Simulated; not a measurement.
# Ni2S2Tl, PBE: a self-consistent calculation at fixed positions

Program: an electronic-structure code (development build), plane waves with its own PAW datasets. The cell is strained, with displaced atoms. It was generated, and needn't be a real material.

## Input

Lengths are in Å, energies in eV and positions fractional. Keys for the starting density, mixing and convergence are left out.

```yaml
crystal:
  lattice:
    - [0.002125, 3.832886, -0.040444]
    - [3.770651, 0.002125, 0.00751]
    - [1.873743, 1.985605, -6.412663]
  atoms:
    - { symbol: Ni, position: [0.758362, 0.232699, 0.484345] }
    - { symbol: Ni, position: [0.238191, 0.745466, 0.503338] }
    - { symbol: S, position: [0.35645, 0.352331, 0.285694] }
    - { symbol: S, position: [0.649876, 0.639922, 0.722993] }
    - { symbol: Tl, position: [0.01519, 0.966097, 0.99396] }
kpoints:
  mp_grid: { grid: [5, 5, 3], shift: [0.0, 0.5, 0.0] }
magnetization:
  spin_polarized: false
scf:
  occupations: { method: fermi_dirac }
  lower_state_search: "off"
hamiltonian:
  pseudopotentials: { kind: paw }
  xc: pbe
basis:
  ecutwfc: 420
```

## Result

- Free energy: -24929.0477 eV per cell, -4985.8095 eV per atom (its zero depends on the PAW datasets)
- Energy extrapolated to zero smearing: -24928.9446 eV per cell
- Valence electrons: 61
- k-points at the start of the run: 38
- Spin: not polarised

Electrons near each atom are the smooth valence density's integral over a sphere (radii in Å: Ni 1.38, S 1.32, Tl 1.40). The spheres may overlap, only waves up to 11 Å⁻¹ are summed, and the values aren't ionic charges.

| Atom | Electrons |
|---|---|
| Ni 1 | 17.71 |
| Ni 2 | 17.71 |
| S 3 | 5.39 |
| S 4 | 5.32 |
| Tl 5 | 11.19 |

Long-wave Fourier components of the smooth valence density, as its integral over the cell times exp(-iG·r), in electrons:

| h k l | d, Å | Re | Im |
|---|---|---|---|
| 0 0 1 | 6.395 | -24.4 | -0.82 |
| 1 0 1 | 3.693 | 3.60 | -0.28 |
| 1 0 0 | 3.650 | 5.95 | -0.67 |
| 0 1 0 | 3.621 | 5.02 | 1.72 |
| 0 1 1 | 3.613 | 0.63 | 1.71 |
| 0 0 2 | 3.197 | 29.7 | 3.01 |
| 1 0 2 | 2.881 | 9.24 | -0.57 |
| 0 1 -1 | 2.830 | 11.0 | 1.35 |
| 1 0 -1 | 2.821 | 7.26 | -0.73 |
| 0 1 2 | 2.819 | 14.3 | 2.32 |
| 1 1 1 | 2.689 | -15.3 | -2.19 |
| 1 -1 0 | 2.686 | -15.5 | -0.55 |
| 1 -1 1 | 2.492 | 29.2 | -1.90 |
| 1 1 2 | 2.490 | 29.1 | 4.90 |

This state isn't known to be the ground state.
